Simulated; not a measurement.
# SrFeO2, PBE: a self-consistent calculation at fixed positions

Program: an electronic-structure code (development build), plane waves with its own PAW datasets. The cell is strained, with displaced atoms. It was generated, and needn't be a real material.

## Input

Lengths are in Å, energies in eV and positions fractional. Keys for the starting density, mixing and convergence are left out.

```yaml
crystal:
  lattice:
    - [3.957801, 0.023823, 0.000325]
    - [0.023823, 3.908893, -0.028635]
    - [0.000283, -0.024931, 3.418128]
  atoms:
    - { symbol: Sr, position: [0.495299, 0.505918, 0.526543] }
    - { symbol: Fe, position: [0.974298, 0.028367, 0.007634] }
    - { symbol: O, position: [0.507632, 0.996705, 0.982226] }
    - { symbol: O, position: [0.025433, 0.465334, 0.987847] }
kpoints:
  mp_grid: { grid: [5, 5, 5], shift: [0.5, 0.0, 0.5] }
magnetization:
  spin_polarized: false
scf:
  occupations: { method: fermi_dirac }
  lower_state_search: "off"
hamiltonian:
  pseudopotentials: { kind: paw }
  xc: pbe
basis:
  ecutwfc: 420
```

## Result

- Free energy: -9161.1089 eV per cell, -2290.2772 eV per atom (its zero depends on the PAW datasets)
- Energy extrapolated to zero smearing: -9161.0128 eV per cell
- Valence electrons: 38
- k-points at the start of the run: 63
- Spin: not polarised

Electrons near each atom are the smooth valence density's integral over a sphere (radii in Å: Sr 1.40, Fe 1.40, O 0.95). The spheres may overlap, only waves up to 11 Å⁻¹ are summed, and the values aren't ionic charges.

| Atom | Electrons |
|---|---|
| Sr 1 | 8.18 |
| Fe 2 | 16.44 |
| O 3 | 5.68 |
| O 4 | 5.72 |

Long-wave Fourier components of the smooth valence density, as its integral over the cell times exp(-iG·r), in electrons:

| h k l | d, Å | Re | Im |
|---|---|---|---|
| 1 0 0 | 3.958 | 6.54 | 1.34 |
| 0 1 0 | 3.908 | 6.73 | -3.07 |
| 0 0 1 | 3.418 | 16.3 | 1.23 |
| 1 1 0 | 2.798 | 6.71 | -0.35 |
| 1 -1 0 | 2.764 | 6.28 | 5.82 |
| 0 1 -1 | 2.592 | 14.1 | -1.79 |
| 1 0 1 | 2.587 | 14.0 | 0.06 |
| 1 0 -1 | 2.586 | 13.7 | 2.60 |
| 0 1 1 | 2.554 | 13.7 | -3.69 |
| 1 1 -1 | 2.176 | -0.40 | 0.37 |
| 1 -1 1 | 2.160 | -0.65 | 3.76 |
| 1 1 1 | 2.154 | -0.34 | -0.85 |
| 1 -1 -1 | 2.138 | -0.58 | 4.84 |
| 2 0 0 | 1.979 | 16.0 | 1.58 |

This state isn't known to be the ground state.
